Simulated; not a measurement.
# S8Ge2Cd4Ga2, a composed functional: a self-consistent calculation at fixed positions

Program: an electronic-structure code (development build), plane waves with its own PAW datasets. The cell is a crystal's, with a point defect. It was generated, and needn't be a real material.

## Input

Lengths are in Å, energies in eV and positions fractional. Keys for the starting density, mixing and convergence are left out.

```yaml
crystal:
  lattice:
    - [8.440931, -0.091542, 0.085954]
    - [-0.078045, 7.048848, 0.068358]
    - [0.069711, 0.065029, 6.715836]
  atoms:
    - { symbol: S, position: [0.020542, 0.365566, 0.533249] }
    - { symbol: Ge, position: [0.487046, 0.650654, 0.070206] }
    - { symbol: Cd, position: [0.263022, 0.81713, 0.501776] }
    - { symbol: Cd, position: [0.229153, 0.167559, 0.990491] }
    - { symbol: Cd, position: [0.741201, 0.856592, 0.496648] }
    - { symbol: Cd, position: [0.747382, 0.162068, 0.027455] }
    - { symbol: Ga, position: [0.482703, 0.306542, 0.530252] }
    - { symbol: Ga, position: [0.005672, 0.623757, 0.977952] }
    - { symbol: S, position: [0.253364, 0.156277, 0.367046] }
    - { symbol: Ge, position: [0.240061, 0.798376, 0.907741] }
    - { symbol: S, position: [0.77257, 0.121044, 0.429963] }
    - { symbol: S, position: [0.78359, 0.839834, 0.88638] }
    - { symbol: S, position: [0.020097, 0.718284, 0.365842] }
    - { symbol: S, position: [0.489851, 0.283452, 0.847153] }
    - { symbol: S, position: [0.508212, 0.647327, 0.380933] }
    - { symbol: S, position: [0.999163, 0.357216, 0.862882] }
kpoints:
  mp_grid: { grid: [2, 3, 3], shift: [0.5, 0.0, 0.5] }
magnetization:
  spin_polarized: false
scf:
  occupations: { method: fermi_dirac }
  lower_state_search: "off"
hamiltonian:
  pseudopotentials: { kind: paw }
  xc: { exchange: { rpbe: 0.79, pbe: 0.21 }, correlation: pbesol }
basis:
  ecutwfc: 420
```

## Result

- Free energy: -56535.2526 eV per cell, -3533.4533 eV per atom (its zero depends on the PAW datasets)
- Energy extrapolated to zero smearing: -56535.1272 eV per cell
- Valence electrons: 182
- k-points at the start of the run: 9
- Spin: not polarised

Electrons near each atom are the smooth valence density's integral over a sphere (radii in Å: S 1.32, Ge 1.40, Cd 1.40, Ga 1.40). The spheres may overlap, only waves up to 11 Å⁻¹ are summed, and the values aren't ionic charges.

| Atom | Electrons |
|---|---|
| S 1 | 5.10 |
| Ge 2 | 12.89 |
| Cd 3 | 18.84 |
| Cd 4 | 18.81 |
| Cd 5 | 19.28 |
| Cd 6 | 18.64 |
| Ga 7 | 11.97 |
| Ga 8 | 12.30 |
| S 9 | 5.27 |
| Ge 10 | 12.97 |
| S 11 | 5.86 |
| S 12 | 5.26 |
| S 13 | 5.25 |
| S 14 | 5.43 |
| S 15 | 5.53 |
| S 16 | 5.58 |

Long-wave Fourier components of the smooth valence density, as its integral over the cell times exp(-iG·r), in electrons:

| h k l | d, Å | Re | Im |
|---|---|---|---|
| 1 0 0 | 8.438 | -5.47 | -12.0 |
| 0 1 0 | 7.047 | 19.1 | 12.3 |
| 0 0 1 | 6.714 | 11.9 | 2.48 |
| 1 -1 0 | 5.469 | -8.00 | 1.05 |
| 1 1 0 | 5.351 | 9.63 | 9.96 |
| 1 0 1 | 5.308 | 19.2 | -1.53 |
| 1 0 -1 | 5.201 | 5.71 | -13.2 |
| 0 1 1 | 4.909 | -4.10 | -21.0 |
| 0 1 -1 | 4.814 | -10.4 | -19.4 |
| 1 -1 -1 | 4.244 | -17.7 | 7.54 |
| 1 1 1 | 4.243 | -1.46 | -15.5 |
| 1 -1 1 | 4.236 | 0.84 | -6.21 |
| 2 0 0 | 4.219 | -34.9 | -0.87 |
| 1 1 -1 | 4.128 | 7.94 | -7.17 |

This state isn't known to be the ground state.
